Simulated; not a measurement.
# YIr3, PBE: a self-consistent calculation at fixed positions

Program: an electronic-structure code (development build), plane waves with its own PAW datasets. The cell is a known structure type with other elements put in, then strained and with its atoms displaced. It was generated, and needn't be a real material.

## Input

Lengths are in Å, energies in eV and positions fractional. Keys for the starting density, mixing and convergence are left out.

```yaml
crystal:
  lattice:
    - [4.139023, 0.045986, 0.038988]
    - [0.045986, 4.199729, -0.003143]
    - [0.038988, -0.003143, 4.099634]
  atoms:
    - { symbol: "Y", position: [0.973879, 0.007547, 0.012732] }
    - { symbol: Ir, position: [0.978017, 0.492863, 0.552023] }
    - { symbol: Ir, position: [0.493492, 0.977483, 0.533041] }
    - { symbol: Ir, position: [0.486235, 0.486313, 0.976281] }
kpoints:
  mp_grid: { grid: [4, 4, 5], shift: [0.5, 0.0, 0.0] }
magnetization:
  spin_polarized: false
scf:
  occupations: { method: fermi_dirac }
  lower_state_search: "off"
hamiltonian:
  pseudopotentials: { kind: paw }
  xc: pbe
basis:
  ecutwfc: 420
```

## Result

- Free energy: -39655.7688 eV per cell, -9913.9422 eV per atom (its zero depends on the PAW datasets)
- Energy extrapolated to zero smearing: -39655.6979 eV per cell
- Valence electrons: 62
- k-points at the start of the run: 40
- Spin: not polarised

Electrons near each atom are the smooth valence density's integral over a sphere (radii in Å: Y 1.40, Ir 1.40). The spheres may overlap, only waves up to 11 Å⁻¹ are summed, and the values aren't ionic charges.

| Atom | Electrons |
|---|---|
| Y 1 | 9.19 |
| Ir 2 | 15.89 |
| Ir 3 | 15.87 |
| Ir 4 | 15.89 |

Long-wave Fourier components of the smooth valence density, as its integral over the cell times exp(-iG·r), in electrons:

| h k l | d, Å | Re | Im |
|---|---|---|---|
| 0 1 0 | 4.199 | -5.54 | -0.23 |
| 1 0 0 | 4.138 | -5.62 | 1.32 |
| 0 0 1 | 4.099 | -4.67 | 7.97 |
| 1 1 0 | 2.980 | -4.50 | -1.29 |
| 1 0 1 | 2.940 | -4.29 | -1.62 |
| 0 1 -1 | 2.936 | -4.64 | 0.98 |
| 0 1 1 | 2.930 | -4.70 | -4.99 |
| 1 -1 0 | 2.915 | -4.59 | 1.16 |
| 1 0 -1 | 2.885 | -3.92 | -0.12 |
| 1 1 1 | 2.425 | 26.6 | 1.27 |
| 1 1 -1 | 2.397 | 25.0 | 7.52 |
| 1 -1 1 | 2.392 | 25.8 | -2.43 |
| 1 -1 -1 | 2.359 | 25.1 | 3.81 |
| 0 2 0 | 2.099 | 21.3 | 3.08 |

This state isn't known to be the ground state.
